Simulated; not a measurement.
# GeAg2La2, PBE: a self-consistent calculation at fixed positions

Program: an electronic-structure code (development build), plane waves with its own PAW datasets. The cell is a crystal's, with a point defect. It was generated, and needn't be a real material.

## Input

Lengths are in Å, energies in eV and positions fractional. Keys for the starting density, mixing and convergence are left out.

```yaml
crystal:
  lattice:
    - [2.319595, 3.880348, 0.019296]
    - [-2.275306, 3.854778, -0.039982]
    - [0.102686, -0.020689, 7.955859]
  atoms:
    - { symbol: Ge, position: [0.327744, 0.325594, 0.477173] }
    - { symbol: Ag, position: [0.314778, 0.344795, 0.976445] }
    - { symbol: Ag, position: [0.628232, 0.72423, 0.47852] }
    - { symbol: La, position: [0.031125, 0.99564, 0.27375] }
    - { symbol: La, position: [0.045939, 0.970091, 0.731116] }
kpoints:
  mp_grid: { grid: [5, 5, 3], shift: [0.5, 0.0, 0.5] }
magnetization:
  spin_polarized: false
scf:
  occupations: { method: gaussian, width: 0.0557 }
  lower_state_search: "off"
hamiltonian:
  pseudopotentials: { kind: paw }
  xc: pbe
basis:
  ecutwfc: 420
```

## Result

- Free energy: -31977.2449 eV per cell, -6395.4490 eV per atom (its zero depends on the PAW datasets)
- Energy extrapolated to zero smearing: -31977.2393 eV per cell
- Valence electrons: 74
- k-points at the start of the run: 38
- Spin: not polarised

Electrons near each atom are the smooth valence density's integral over a sphere (radii in Å: Ge 1.40, Ag 1.40, La 1.40). The spheres may overlap, only waves up to 11 Å⁻¹ are summed, and the values aren't ionic charges.

| Atom | Electrons |
|---|---|
| Ge 1 | 13.16 |
| Ag 2 | 18.00 |
| Ag 3 | 18.33 |
| La 4 | 8.25 |
| La 5 | 8.17 |

Long-wave Fourier components of the smooth valence density, as its integral over the cell times exp(-iG·r), in electrons:

| h k l | d, Å | Re | Im |
|---|---|---|---|
| 0 0 1 | 7.954 | -15.5 | -1.63 |
| 0 0 2 | 3.977 | 28.1 | 11.9 |
| 1 0 0 | 3.969 | -10.1 | -15.7 |
| 0 1 0 | 3.930 | -4.35 | -6.33 |
| 1 1 0 | 3.867 | -11.8 | 8.19 |
| 1 0 1 | 3.580 | 10.1 | -12.1 |
| 0 1 -1 | 3.559 | -3.67 | -15.8 |
| 1 0 -1 | 3.524 | 5.24 | -14.1 |
| 0 1 1 | 3.489 | -0.74 | -16.1 |
| 1 1 -1 | 3.486 | 7.72 | 13.3 |
| 1 1 1 | 3.470 | 3.03 | 15.1 |
| 1 0 2 | 2.837 | -20.3 | -13.1 |
| 0 1 -2 | 2.831 | -21.5 | -3.24 |
| 1 0 -2 | 2.782 | -26.3 | -3.79 |

This state isn't known to be the ground state.
